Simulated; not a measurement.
# S, PBE: a self-consistent calculation at fixed positions

Program: an electronic-structure code (development build), plane waves with its own PAW datasets. The system is an isolated atom, molecule or cluster in a periodic box.

## Input

Lengths are in Å, energies in eV and positions fractional. Keys for the starting density, mixing and convergence are left out.

```yaml
crystal:
  lattice:
    - [9.880721, 0.0, 0.0]
    - [0.0, 10.861828, 0.0]
    - [0.0, 0.0, 10.418343]
  atoms:
    - { symbol: S, position: [0.745994, 0.422219, 0.786204] }
kpoints:
  mp_grid: { grid: [1, 1, 1], shift: [0.0, 0.0, 0.0] }
magnetization:
  spin_polarized: false
scf:
  occupations: { method: fermi_dirac }
  lower_state_search: "off"
hamiltonian:
  pseudopotentials: { kind: paw }
  xc: pbe
basis:
  ecutwfc: 420
```

## Result

- Free energy: -898.3509 eV per cell, -898.3509 eV per atom (its zero depends on the PAW datasets)
- Energy extrapolated to zero smearing: -898.1600 eV per cell
- Valence electrons: 6
- k-points at the start of the run: 1
- Spin: not polarised

Electrons near each atom are the smooth valence density's integral over a sphere (radii in Å: S 1.32). The spheres may overlap, only waves up to 11 Å⁻¹ are summed, and the values aren't ionic charges.

| Atom | Electrons |
|---|---|
| S 1 | 4.69 |

Long-wave Fourier components of the smooth valence density, as its integral over the cell times exp(-iG·r), in electrons:

| h k l | d, Å | Re | Im |
|---|---|---|---|
| 0 1 0 | 10.862 | -4.94 | -2.62 |
| 0 0 1 | 10.418 | 1.25 | 5.41 |
| 1 0 0 | 9.881 | -0.14 | 5.51 |
| 0 1 1 | 7.519 | 1.34 | -5.00 |
| 0 1 -1 | 7.519 | -3.40 | 3.91 |
| 1 1 0 | 7.309 | 2.53 | -4.47 |
| 1 -1 0 | 7.309 | -2.30 | -4.59 |
| 1 0 1 | 7.169 | -5.00 | 1.03 |
| 1 0 -1 | 7.169 | 4.94 | 1.28 |
| 1 1 1 | 5.983 | 4.57 | 1.35 |
| 1 1 -1 | 5.983 | -3.52 | -3.22 |
| 1 -1 1 | 5.983 | 3.67 | -3.04 |
| 1 -1 -1 | 5.983 | -4.63 | 1.11 |
| 0 2 0 | 5.431 | 2.54 | 3.76 |

This state isn't known to be the ground state.
